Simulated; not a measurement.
# CeHg3, LDA: a self-consistent calculation at fixed positions

Program: an electronic-structure code (development build), plane waves with its own PAW datasets. The cell is a known structure type with other elements put in, at an estimated volume. It was generated, and needn't be a real material.

## Input

Lengths are in Å, energies in eV and positions fractional. Keys for the starting density, mixing and convergence are left out.

```yaml
crystal:
  lattice:
    - [4.690683, 0.0, 0.0]
    - [0.0, 4.690683, 0.0]
    - [0.0, 0.0, 4.690683]
  atoms:
    - { symbol: Ce, position: [0.0, 0.0, 0.0] }
    - { symbol: Hg, position: [0.0, 0.5, 0.5] }
    - { symbol: Hg, position: [0.5, 0.0, 0.5] }
    - { symbol: Hg, position: [0.5, 0.5, 0.0] }
kpoints:
  mp_grid: { grid: [4, 4, 4], shift: [0.5, 0.5, 0.5] }
magnetization:
  spin_polarized: false
scf:
  occupations: { method: fermi_dirac }
  lower_state_search: "off"
hamiltonian:
  pseudopotentials: { kind: paw }
  xc: lda
basis:
  ecutwfc: 420
```

## Result

- Free energy: -46966.0326 eV per cell, -11741.5081 eV per atom (its zero depends on the PAW datasets)
- Energy extrapolated to zero smearing: -46965.8330 eV per cell
- Valence electrons: 72
- k-points at the start of the run: 4
- Spin: not polarised

Electrons near each atom are the smooth valence density's integral over a sphere (radii in Å: Ce 1.40, Hg 1.40). The spheres may overlap, only waves up to 11 Å⁻¹ are summed, and the values aren't ionic charges.

| Atom | Electrons |
|---|---|
| Ce 1 | 9.25 |
| Hg 2 | 18.58 |
| Hg 3 | 18.58 |
| Hg 4 | 18.58 |

Long-wave Fourier components of the smooth valence density, as the integral over the cell of the density times exp(-iG·r), in electrons:

| h k l | d, Å | Re | Im |
|---|---|---|---|
| 0 0 1 | 4.691 | -8.55 | 0.00 |
| 0 1 0 | 4.691 | -8.55 | 0.00 |
| 1 0 0 | 4.691 | -8.55 | 0.00 |
| 0 1 1 | 3.317 | -8.22 | 0.00 |
| 0 1 -1 | 3.317 | -8.22 | 0.00 |
| 1 0 1 | 3.317 | -8.22 | 0.00 |
| 1 0 -1 | 3.317 | -8.22 | 0.00 |
| 1 1 0 | 3.317 | -8.22 | 0.00 |
| 1 -1 0 | 3.317 | -8.22 | 0.00 |
| 1 1 1 | 2.708 | 37.8 | 0.00 |
| 1 1 -1 | 2.708 | 37.8 | 0.00 |
| 1 -1 1 | 2.708 | 37.8 | 0.00 |
| 1 -1 -1 | 2.708 | 37.8 | 0.00 |
| 0 0 2 | 2.345 | 31.8 | 0.00 |

This state isn't known to be the ground state. Spin polarisation was switched off, and a magnetic state may lie much lower.
